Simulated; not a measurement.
# Rh2Nb2O8, r2SCAN: a self-consistent calculation at fixed positions

Program: an electronic-structure code (development build), plane waves with its own PAW datasets. The cell is a known structure type with other elements put in, at an estimated volume. It was generated, and needn't be a real material.

## Input

Lengths are in Å, energies in eV and positions fractional. Keys for the starting density, mixing and convergence are left out.

```yaml
crystal:
  lattice:
    - [0.0, 3.848022, 0.0]
    - [6.279695, -1.924011, 0.0]
    - [2.026839, 0.0, -6.389401]
  atoms:
    - { symbol: Rh, position: [0.1947, 0.3894, 0.2012] }
    - { symbol: Rh, position: [0.8053, 0.6106, 0.7988] }
    - { symbol: Nb, position: [0.1023, 0.2046, 0.7709] }
    - { symbol: Nb, position: [0.8977, 0.7954, 0.2291] }
    - { symbol: O, position: [0.262, 0.524, 0.854] }
    - { symbol: O, position: [0.738, 0.476, 0.146] }
    - { symbol: O, position: [0.362, 0.724, 0.201] }
    - { symbol: O, position: [0.638, 0.276, 0.799] }
    - { symbol: O, position: [0.058, 0.116, 0.131] }
    - { symbol: O, position: [0.942, 0.884, 0.869] }
    - { symbol: O, position: [0.135, 0.27, 0.489] }
    - { symbol: O, position: [0.865, 0.73, 0.511] }
kpoints:
  mp_grid: { grid: [5, 3, 3], shift: [0.0, 0.5, 0.0] }
magnetization:
  spin_polarized: false
scf:
  occupations: { method: fermi_dirac, width: 0.0882 }
  lower_state_search: "off"
hamiltonian:
  pseudopotentials: { kind: paw }
  xc: r2scan
basis:
  ecutwfc: 500
```

## Result

- Free energy: -26509.0047 eV per cell, -2209.0837 eV per atom (its zero depends on the PAW datasets)
- Energy extrapolated to zero smearing: -26509.0032 eV per cell
- Valence electrons: 108
- k-points at the start of the run: 23
- Spin: not polarised

Electrons near each atom are the smooth valence density's integral over a sphere (radii in Å: Rh 1.40, Nb 1.40, O 0.95). The spheres may overlap, only waves up to 11 Å⁻¹ are summed, and the values aren't ionic charges.

| Atom | Electrons |
|---|---|
| Rh 1 | 16.89 |
| Rh 2 | 16.89 |
| Nb 3 | 12.00 |
| Nb 4 | 12.00 |
| O 5 | 5.74 |
| O 6 | 5.74 |
| O 7 | 5.81 |
| O 8 | 5.81 |
| O 9 | 5.81 |
| O 10 | 5.81 |
| O 11 | 5.83 |
| O 12 | 5.83 |

Long-wave Fourier components of the smooth valence density, as the integral over the cell of the density times exp(-iG·r), in electrons:

| h k l | d, Å | Re | Im |
|---|---|---|---|
| 0 0 1 | 6.389 | 18.6 | 0.00 |
| 0 1 0 | 5.986 | -22.7 | 0.00 |
| 0 1 1 | 5.228 | -1.60 | 0.00 |
| 0 1 -1 | 3.829 | -8.42 | 0.00 |
| 1 0 0 | 3.663 | 29.5 | 0.00 |
| 1 -1 0 | 3.663 | 29.5 | 0.00 |
| 1 0 1 | 3.313 | -12.8 | 0.00 |
| 1 -1 -1 | 3.313 | -12.8 | 0.00 |
| 0 1 2 | 3.257 | 6.44 | 0.00 |
| 0 0 2 | 3.195 | -33.1 | 0.00 |
| 0 2 1 | 3.093 | 32.2 | 0.00 |
| 1 0 -1 | 3.058 | 14.6 | 0.00 |
| 1 -1 1 | 3.058 | 14.6 | 0.00 |
| 0 2 0 | 2.993 | -15.0 | 0.00 |

This state isn't known to be the ground state.
